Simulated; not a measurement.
# Au3Ga2, PBE0: a self-consistent calculation at fixed positions

Program: an electronic-structure code (development build), plane waves with its own PAW datasets. The cell is a known structure type with other elements put in, then strained and with its atoms displaced. It was generated, and needn't be a real material.

## Input

Lengths are in Å, energies in eV and positions fractional. Keys for the starting density, mixing and convergence are left out.

```yaml
crystal:
  lattice:
    - [2.071301, 3.706284, -0.012506]
    - [-2.053184, 3.695824, -0.015338]
    - [0.004475, -0.025402, 6.974233]
  atoms:
    - { symbol: Au, position: [0.954629, 0.934662, 0.009635] }
    - { symbol: Ga, position: [0.291688, 0.284515, 0.230321] }
    - { symbol: Ga, position: [0.666446, 0.656929, 0.757203] }
    - { symbol: Au, position: [0.345998, 0.359064, 0.659815] }
    - { symbol: Au, position: [0.735343, 0.697328, 0.33477] }
kpoints:
  mp_grid: { grid: [3, 3, 2], shift: [0, 0, 0] }
magnetization:
  spin_polarized: false
scf:
  occupations: { method: fermi_dirac, width: 0.0368 }
hamiltonian:
  pseudopotentials: { kind: paw }
  xc: pbe0
basis:
  ecutwfc: 420
```

## Result

The hybrid ran on the mesh above. Its free energy and density were then corrected to a 5×5×3 mesh, by adding the change that a PBE run showed between the two meshes.

- Free energy: -47013.9659 eV per cell, -9402.7932 eV per atom (its zero depends on the PAW datasets)
- Valence electrons: 83
- k-points at the start of the run: 10
- Spin: not polarised

Electrons near each atom are the smooth valence density's integral over a sphere (radii in Å: Au 1.40, Ga 1.40). The spheres may overlap, only waves up to 11 Å⁻¹ are summed, and the values aren't ionic charges.

| Atom | Electrons |
|---|---|
| Au 1 | 17.76 |
| Ga 2 | 12.39 |
| Ga 3 | 12.03 |
| Au 4 | 17.89 |
| Au 5 | 18.05 |

Long-wave Fourier components of the smooth valence density, as its integral over the cell times exp(-iG·r), in electrons:

| h k l | d, Å | Re | Im |
|---|---|---|---|
| 0 0 1 | 6.974 | 1.22 | -1.26 |
| 1 1 0 | 3.701 | -19.1 | 12.0 |
| 1 0 0 | 3.611 | -3.38 | 5.14 |
| 0 1 0 | 3.595 | -8.08 | 6.28 |
| 0 0 2 | 3.487 | -18.0 | -3.50 |
| 1 1 -1 | 3.279 | 17.5 | -6.17 |
| 1 1 1 | 3.259 | 14.6 | 14.8 |
| 1 0 -1 | 3.209 | 13.2 | 9.95 |
| 1 0 1 | 3.203 | 18.1 | -6.03 |
| 0 1 -1 | 3.202 | 15.4 | 10.4 |
| 0 1 1 | 3.189 | 18.6 | -3.63 |
| 1 1 -2 | 2.547 | 9.41 | 12.8 |
| 1 1 2 | 2.529 | 38.1 | 2.98 |
| 1 0 -2 | 2.511 | 36.1 | -1.25 |

This state isn't known to be the ground state.
